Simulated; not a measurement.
# O6RhSr2Re, r2SCAN: a self-consistent calculation at fixed positions

Program: an electronic-structure code (development build), plane waves with its own PAW datasets. The cell is a crystal's, with a point defect. It was generated, and needn't be a real material.

## Input

Lengths are in Å, energies in eV and positions fractional. Keys for the starting density, mixing and convergence are left out.

```yaml
crystal:
  lattice:
    - [0.220675, 3.898079, 3.791887]
    - [4.150344, -0.062234, 4.074796]
    - [4.072515, 4.103159, 0.015595]
  atoms:
    - { symbol: O, position: [0.748078, 0.297056, 0.213863] }
    - { symbol: O, position: [0.289736, 0.736464, 0.264558] }
    - { symbol: O, position: [0.23998, 0.800555, 0.716417] }
    - { symbol: O, position: [0.745641, 0.213904, 0.776448] }
    - { symbol: O, position: [0.326295, 0.27189, 0.72211] }
    - { symbol: O, position: [0.819528, 0.747594, 0.247795] }
    - { symbol: Rh, position: [0.55026, 0.522236, 0.45916] }
    - { symbol: Sr, position: [0.269614, 0.288926, 0.224714] }
    - { symbol: Sr, position: [0.746247, 0.78988, 0.733264] }
    - { symbol: Re, position: [0.984845, 0.05055, 0.001075] }
kpoints:
  mp_grid: { grid: [4, 4, 4], shift: [0.0, 0.5, 0.0] }
magnetization:
  spin_polarized: false
scf:
  occupations: { method: fermi_dirac, width: 0.0254 }
  lower_state_search: "off"
hamiltonian:
  pseudopotentials: { kind: paw }
  xc: r2scan
basis:
  ecutwfc: 500
```

## Result

- Free energy: -27820.2047 eV per cell, -2782.0205 eV per atom (its zero depends on the PAW datasets)
- Energy extrapolated to zero smearing: -27820.1968 eV per cell
- Valence electrons: 88
- k-points at the start of the run: 32
- Spin: not polarised

Electrons near each atom are the smooth valence density's integral over a sphere (radii in Å: O 0.95, Rh 1.40, Sr 1.40, Re 1.40). The spheres may overlap, only waves up to 11 Å⁻¹ are summed, and the values aren't ionic charges.

| Atom | Electrons |
|---|---|
| O 1 | 5.86 |
| O 2 | 5.76 |
| O 3 | 5.67 |
| O 4 | 5.77 |
| O 5 | 5.74 |
| O 6 | 5.80 |
| Rh 7 | 17.22 |
| Sr 8 | 8.06 |
| Sr 9 | 8.04 |
| Re 10 | 14.18 |

Long-wave Fourier components of the smooth valence density, as its integral over the cell times exp(-iG·r), in electrons:

| h k l | d, Å | Re | Im |
|---|---|---|---|
| 0 1 0 | 4.764 | -2.71 | -1.38 |
| 1 1 1 | 4.662 | -3.95 | 0.34 |
| 0 0 1 | 4.635 | -2.02 | -3.47 |
| 1 0 0 | 4.327 | -4.25 | 5.24 |
| 1 0 1 | 4.023 | 20.2 | 0.53 |
| 0 1 1 | 3.990 | 20.6 | 1.17 |
| 1 1 0 | 3.910 | 20.6 | -1.39 |
| 1 2 1 | 2.907 | 17.1 | -3.30 |
| 0 1 -1 | 2.906 | 15.8 | -15.3 |
| 1 1 2 | 2.890 | 17.7 | -4.05 |
| 1 -1 0 | 2.779 | 16.2 | -1.04 |
| 2 1 1 | 2.712 | 18.5 | 0.54 |
| 1 0 -1 | 2.691 | 15.8 | 0.14 |
| 1 0 2 | 2.475 | -2.73 | -1.06 |

This state isn't known to be the ground state.
